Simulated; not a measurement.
# TmFe2, PBE: a self-consistent calculation at fixed positions

Program: an electronic-structure code (development build), plane waves with its own PAW datasets. The cell is a known structure type with other elements put in, at an estimated volume. It was generated, and needn't be a real material.

## Input

Lengths are in Å, energies in eV and positions fractional. Keys for the starting density, mixing and convergence are left out.

```yaml
crystal:
  lattice:
    - [4.14936958, 0.0, 0.0]
    - [-2.07468428, 3.59346103, 0.0]
    - [0.0, 0.0, 2.97223112]
  atoms:
    - { symbol: Tm, position: [0.0, 0.0, 0.0] }
    - { symbol: Fe, position: [0.3333, 0.6667, 0.5] }
    - { symbol: Fe, position: [0.6666, 0.3333, 0.5] }
kpoints:
  mp_grid: { grid: [5, 5, 6], shift: [0.0, 0.0, 0.0] }
magnetization:
  spin_polarized: true
scf:
  occupations: { method: fermi_dirac }
hamiltonian:
  pseudopotentials: { kind: paw }
  xc: pbe
basis:
  ecutwfc: 420
```

## Result

- Free energy: -21871.5237 eV per cell, -7290.5079 eV per atom (its zero depends on the PAW datasets)
- Energy extrapolated to zero smearing: -21871.3779 eV per cell
- Valence electrons: 55
- k-points at the start of the run: 36
- Spin: collinear
- Total spin moment of the cell: about 5.0 μB

Electrons near each atom are the smooth valence density's integral over a sphere (radii in Å: Tm 1.40, Fe 1.40). The spheres may overlap, only waves up to 11 Å⁻¹ are summed, and the values aren't ionic charges. The spin moments are the program's own, from other spheres that don't overlap.

| Atom | Electrons | Spin moment, μB |
|---|---|---|
| Tm 1 | 21.23 | 1.40 |
| Fe 2 | 15.87 | 1.87 |
| Fe 3 | 15.87 | 1.87 |

Long-wave Fourier components of the smooth valence density, as its integral over the cell times exp(-iG·r), in electrons:

| h k l | d, Å | Re | Im |
|---|---|---|---|
| 0 1 0 | 3.594 | 4.77 | 0.00 |
| 1 0 0 | 3.594 | 4.76 | 0.00 |
| 1 -1 0 | 3.594 | 4.76 | 0.00 |
| 0 0 1 | 2.972 | -7.16 | 0.00 |
| 0 1 1 | 2.290 | 22.5 | 0.00 |
| 0 1 -1 | 2.290 | 22.5 | 0.00 |
| 1 0 1 | 2.290 | 22.5 | 0.00 |
| 1 0 -1 | 2.290 | 22.5 | 0.00 |
| 1 -1 1 | 2.290 | 22.5 | 0.00 |
| 1 -1 -1 | 2.290 | 22.5 | 0.00 |
| 1 1 0 | 2.075 | 29.2 | 0.01 |
| 1 -2 0 | 2.075 | 29.2 | 0.01 |
| 2 -1 0 | 2.075 | 29.2 | 0.01 |
| 0 2 0 | 1.797 | 2.88 | 0.00 |

This state isn't known to be the ground state. An open f shell has many self-consistent states, and a run often ends in a higher one.
